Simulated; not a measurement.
# Y4Zn4, r2SCAN: a self-consistent calculation at fixed positions

Program: an electronic-structure code (development build), plane waves with its own PAW datasets. The cell is a known structure type with other elements put in, then strained and with its atoms displaced. It was generated, and needn't be a real material.

## Input

Lengths are in Å, energies in eV and positions fractional. Keys for the starting density, mixing and convergence are left out.

```yaml
crystal:
  lattice:
    - [4.402069, -0.097194, 0.067028]
    - [-0.17535, 7.503459, 0.300984]
    - [0.089626, 0.231971, 5.622308]
  atoms:
    - { symbol: "Y", position: [0.264981, 0.16322, 0.13771] }
    - { symbol: "Y", position: [0.707997, 0.311834, 0.621629] }
    - { symbol: "Y", position: [0.733134, 0.799193, 0.932846] }
    - { symbol: "Y", position: [0.178774, 0.656651, 0.372714] }
    - { symbol: Zn, position: [0.230283, 0.059568, 0.618979] }
    - { symbol: Zn, position: [0.772263, 0.439685, 0.163087] }
    - { symbol: Zn, position: [0.76689, 0.956616, 0.384968] }
    - { symbol: Zn, position: [0.127941, 0.550898, 0.930187] }
kpoints:
  mp_grid: { grid: [4, 3, 3], shift: [0.0, 0.0, 0.0] }
magnetization:
  spin_polarized: false
scf:
  occupations: { method: fermi_dirac }
  lower_state_search: "off"
hamiltonian:
  pseudopotentials: { kind: paw }
  xc: r2scan
basis:
  ecutwfc: 500
```

## Result

- Free energy: -28742.2600 eV per cell, -3592.7825 eV per atom (its zero depends on the PAW datasets)
- Energy extrapolated to zero smearing: -28742.1321 eV per cell
- Valence electrons: 92
- k-points at the start of the run: 19
- Spin: not polarised

Electrons near each atom are the smooth valence density's integral over a sphere (radii in Å: Y 1.40, Zn 1.40). The spheres may overlap, only waves up to 11 Å⁻¹ are summed, and the values aren't ionic charges.

| Atom | Electrons |
|---|---|
| Y 1 | 8.83 |
| Y 2 | 8.87 |
| Y 3 | 8.86 |
| Y 4 | 8.87 |
| Zn 5 | 11.39 |
| Zn 6 | 11.76 |
| Zn 7 | 11.39 |
| Zn 8 | 11.69 |

Long-wave Fourier components of the smooth valence density, as its integral over the cell times exp(-iG·r), in electrons:

| h k l | d, Å | Re | Im |
|---|---|---|---|
| 0 1 0 | 7.479 | -0.86 | -1.67 |
| 0 0 1 | 5.606 | 0.58 | -7.71 |
| 0 1 1 | 4.674 | -17.0 | 7.74 |
| 1 0 0 | 4.397 | 10.5 | 3.20 |
| 0 1 -1 | 4.318 | -19.3 | 1.76 |
| 1 -1 0 | 3.871 | -5.59 | -7.88 |
| 0 2 0 | 3.739 | 13.9 | -4.18 |
| 1 1 0 | 3.714 | -8.20 | 2.77 |
| 1 0 1 | 3.518 | 10.9 | -1.39 |
| 1 0 -1 | 3.404 | -4.54 | 0.79 |
| 0 2 1 | 3.236 | 0.89 | -4.36 |
| 1 -1 -1 | 3.205 | -2.07 | 0.39 |
| 1 1 1 | 3.200 | -11.3 | -1.44 |
| 1 -1 1 | 3.167 | 1.48 | 1.74 |

This state isn't known to be the ground state.
